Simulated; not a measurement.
# Co3GdB2, r2SCAN: a self-consistent calculation at fixed positions

Program: an electronic-structure code (development build), plane waves with its own PAW datasets. The cell matches entry 1511012 of the Crystallography Open Database, at 1.033 times its volume per atom.

## Input

Lengths are in Å, energies in eV and positions fractional. Keys for the starting density, mixing and convergence are left out.

```yaml
crystal:
  lattice:
    - [5.11456458, 0.0, 0.0]
    - [-2.55728229, 4.42934031, 0.0]
    - [0.0, 0.0, 3.05215862]
  atoms:
    - { symbol: Co, position: [0.5, 0.0, 0.5], spin: 3.0 }
    - { symbol: Co, position: [0.5, 0.5, 0.5], spin: -3.0 }
    - { symbol: Co, position: [0.0, 0.5, 0.5], spin: 3.0 }
    - { symbol: Gd, position: [0.0, 0.0, 0.0], spin: -7.0 }
    - { symbol: B, position: [0.3333, 0.6667, 0.0], spin: 0.0 }
    - { symbol: B, position: [0.6666, 0.3333, 0.0], spin: 0.0 }
kpoints:
  mp_grid: { grid: [4, 4, 6], shift: [0.0, 0.0, 0.0] }
magnetization:
  spin_polarized: true
scf:
  occupations: { method: fermi_dirac, width: 0.0322 }
hamiltonian:
  pseudopotentials: { kind: paw }
  xc: r2scan
basis:
  ecutwfc: 500
```

## Result

- Free energy: -25056.0675 eV per cell, -4176.0113 eV per atom (its zero depends on the PAW datasets)
- Energy extrapolated to zero smearing: -25056.0637 eV per cell
- Valence electrons: 75
- k-points at the start of the run: 40
- Spin: collinear
- Total spin moment of the cell: about -6.7 μB

Electrons near each atom are the smooth valence density's integral over a sphere (radii in Å: Co 1.39, Gd 1.40, B 1.15). The spheres may overlap, only waves up to 11 Å⁻¹ are summed, and the values aren't ionic charges. The spin moments are the program's own, from other spheres that don't overlap.

| Atom | Electrons | Spin moment, μB |
|---|---|---|
| Co 1 | 17.18 | 0.69 |
| Co 2 | 17.18 | -0.72 |
| Co 3 | 17.18 | 0.69 |
| Gd 4 | 15.80 | -7.10 |
| B 5 | 2.87 | 0.00 |
| B 6 | 2.87 | 0.00 |

Long-wave Fourier components of the smooth valence density, as its integral over the cell times exp(-iG·r), in electrons:

| h k l | d, Å | Re | Im |
|---|---|---|---|
| 1 0 0 | 4.429 | -3.22 | 0.00 |
| 1 -1 0 | 4.429 | -3.22 | 0.00 |
| 0 1 0 | 4.429 | -3.22 | 0.00 |
| 0 0 1 | 3.052 | -24.8 | 0.00 |
| 2 -1 0 | 2.557 | -0.72 | 0.00 |
| 1 1 0 | 2.557 | -0.72 | 0.00 |
| 1 -2 0 | 2.557 | -0.72 | 0.00 |
| 1 0 1 | 2.513 | 19.1 | 0.00 |
| 1 0 -1 | 2.513 | 19.1 | 0.00 |
| 1 -1 1 | 2.513 | 19.2 | 0.00 |
| 1 -1 -1 | 2.513 | 19.2 | 0.00 |
| 0 1 1 | 2.513 | 19.1 | 0.00 |
| 0 1 -1 | 2.513 | 19.1 | 0.00 |
| 2 0 0 | 2.215 | 37.8 | 0.00 |

This state isn't known to be the ground state.
